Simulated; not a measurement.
# AuAs2O6BSbCl3, r2SCAN: a self-consistent calculation at fixed positions

Program: an electronic-structure code (development build), plane waves with its own PAW datasets. The cell is a stack of two films. It was generated, and needn't be a real material.

## Input

Lengths are in Å, energies in eV and positions fractional. Keys for the starting density, mixing and convergence are left out.

```yaml
crystal:
  lattice:
    - [4.88531, -0.003878, 0.174454]
    - [0.003931, -4.747663, 0.038159]
    - [0.348527, -0.075206, 9.928279]
  atoms:
    - { symbol: Au, position: [0.748151, 0.623203, 0.34126] }
    - { symbol: As, position: [0.223114, 0.099671, 0.207971] }
    - { symbol: As, position: [0.737421, 0.145462, 0.073838] }
    - { symbol: O, position: [0.134081, 0.900727, 0.344724] }
    - { symbol: O, position: [0.042532, 0.861611, 0.08514] }
    - { symbol: O, position: [0.574506, 0.878101, 0.195424] }
    - { symbol: O, position: [0.887991, 0.371503, 0.176196] }
    - { symbol: O, position: [0.3331, 0.326331, 0.363301] }
    - { symbol: O, position: [0.439964, 0.308812, 0.076572] }
    - { symbol: B, position: [0.311718, 0.549002, 0.542425] }
    - { symbol: Sb, position: [0.79608, 0.012996, 0.78677] }
    - { symbol: Cl, position: [0.307392, 0.559089, 0.823123] }
    - { symbol: Cl, position: [0.298677, 0.001444, 0.535226] }
    - { symbol: Cl, position: [0.822639, 0.510107, 0.531464] }
kpoints:
  mp_grid: { grid: [4, 4, 2], shift: [0.0, 0.5, 0.0] }
magnetization:
  spin_polarized: false
scf:
  occupations: { method: methfessel_paxton, width: 0.0355 }
  lower_state_search: "off"
hamiltonian:
  pseudopotentials: { kind: paw }
  xc: r2scan
basis:
  ecutwfc: 500
```

## Result

- Free energy: -36193.4174 eV per cell, -2585.2441 eV per atom (its zero depends on the PAW datasets)
- Energy extrapolated to zero smearing: -36193.4169 eV per cell
- Valence electrons: 124
- k-points at the start of the run: 16
- Spin: not polarised

Electrons near each atom are the smooth valence density's integral over a sphere (radii in Å: Au 1.40, As 1.40, O 0.95, B 1.15, Sb 1.40, Cl 1.28). The spheres may overlap, only waves up to 11 Å⁻¹ are summed, and the values aren't ionic charges.

| Atom | Electrons |
|---|---|
| Au 1 | 18.15 |
| As 2 | 15.43 |
| As 3 | 15.98 |
| O 4 | 5.74 |
| O 5 | 5.60 |
| O 6 | 5.74 |
| O 7 | 5.82 |
| O 8 | 5.52 |
| O 9 | 5.87 |
| B 10 | 2.04 |
| Sb 11 | 12.62 |
| Cl 12 | 6.05 |
| Cl 13 | 6.15 |
| Cl 14 | 6.58 |

Long-wave Fourier components of the smooth valence density, as its integral over the cell times exp(-iG·r), in electrons:

| h k l | d, Å | Re | Im |
|---|---|---|---|
| 0 0 1 | 9.909 | 5.12 | -38.1 |
| 0 0 2 | 4.954 | -16.3 | -4.48 |
| 1 0 0 | 4.876 | 2.71 | 13.4 |
| 0 1 0 | 4.747 | 14.7 | -6.85 |
| 1 0 1 | 4.503 | -2.33 | 5.83 |
| 0 1 1 | 4.307 | 12.5 | -16.2 |
| 1 0 -1 | 4.258 | 1.78 | 6.46 |
| 0 1 -1 | 4.256 | 20.9 | -15.5 |
| 1 0 2 | 3.605 | -5.61 | -0.52 |
| 0 1 2 | 3.455 | -26.5 | -20.4 |
| 1 1 0 | 3.403 | -0.48 | -1.46 |
| 0 1 -2 | 3.401 | 9.58 | 10.8 |
| 1 -1 0 | 3.400 | 11.1 | -11.0 |
| 1 0 -2 | 3.359 | -1.54 | 0.03 |

This state isn't known to be the ground state.
